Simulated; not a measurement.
# CdRb2Se2I6, r2SCAN: a self-consistent calculation at fixed positions

Program: an electronic-structure code (development build), plane waves with its own PAW datasets. The cell is a known structure type with other elements put in, then strained and with its atoms displaced. It was generated, and needn't be a real material.

## Input

Lengths are in Å, energies in eV and positions fractional. Keys for the starting density, mixing and convergence are left out.

```yaml
crystal:
  lattice:
    - [7.152249, 0.337829, -0.020817]
    - [-3.283556, 5.982022, 0.067499]
    - [-3.502336, 1.956559, 8.287196]
  atoms:
    - { symbol: Cd, position: [0.998739, 0.00478, 0.001717] }
    - { symbol: Rb, position: [0.800862, 0.19152, 0.415211] }
    - { symbol: Rb, position: [0.19918, 0.80276, 0.593892] }
    - { symbol: Se, position: [0.62863, 0.379069, 0.879387] }
    - { symbol: Se, position: [0.375908, 0.627866, 0.11795] }
    - { symbol: I, position: [0.746079, 0.259371, 0.771623] }
    - { symbol: I, position: [0.744339, 0.717536, 0.775122] }
    - { symbol: I, position: [0.281324, 0.243416, 0.775725] }
    - { symbol: I, position: [0.265921, 0.749461, 0.228195] }
    - { symbol: I, position: [0.721169, 0.750404, 0.222892] }
    - { symbol: I, position: [0.258339, 0.279767, 0.231321] }
kpoints:
  mp_grid: { grid: [3, 3, 2], shift: [0.0, 0.5, 0.0] }
magnetization:
  spin_polarized: false
scf:
  occupations: { method: fermi_dirac }
  lower_state_search: "off"
hamiltonian:
  pseudopotentials: { kind: paw }
  xc: r2scan
basis:
  ecutwfc: 500
```

## Result

- Free energy: -70928.5616 eV per cell, -6448.0511 eV per atom (its zero depends on the PAW datasets)
- Energy extrapolated to zero smearing: -70928.4784 eV per cell
- Valence electrons: 172
- k-points at the start of the run: 10
- Spin: not polarised

Electrons near each atom are the smooth valence density's integral over a sphere (radii in Å: Cd 1.40, Rb 1.40, Se 1.40, I 1.40). The spheres may overlap, only waves up to 11 Å⁻¹ are summed, and the values aren't ionic charges.

| Atom | Electrons |
|---|---|
| Cd 1 | 18.86 |
| Rb 2 | 7.46 |
| Rb 3 | 7.46 |
| Se 4 | 16.67 |
| Se 5 | 16.58 |
| I 6 | 15.65 |
| I 7 | 15.63 |
| I 8 | 15.44 |
| I 9 | 15.65 |
| I 10 | 15.45 |
| I 11 | 15.53 |

Long-wave Fourier components of the smooth valence density, as its integral over the cell times exp(-iG·r), in electrons:

| h k l | d, Å | Re | Im |
|---|---|---|---|
| 0 0 1 | 8.257 | 41.3 | 0.29 |
| 1 0 0 | 6.231 | -6.29 | 0.51 |
| 0 1 0 | 5.924 | -3.45 | -0.05 |
| 1 -1 -1 | 5.780 | -5.29 | 1.05 |
| 1 0 -1 | 5.700 | 33.9 | -0.35 |
| 0 1 1 | 5.535 | 33.6 | -0.34 |
| 1 -1 0 | 5.313 | 34.2 | -0.11 |
| 1 0 1 | 4.469 | -34.4 | 1.66 |
| 0 1 -1 | 4.316 | -33.8 | 1.64 |
| 1 -1 -2 | 4.313 | -34.2 | 1.34 |
| 0 0 2 | 4.128 | -49.7 | 0.16 |
| 1 0 -2 | 3.918 | 54.8 | 0.57 |
| 0 1 2 | 3.889 | 55.0 | -1.19 |
| 1 -1 1 | 3.772 | 56.7 | -0.27 |

This state isn't known to be the ground state.
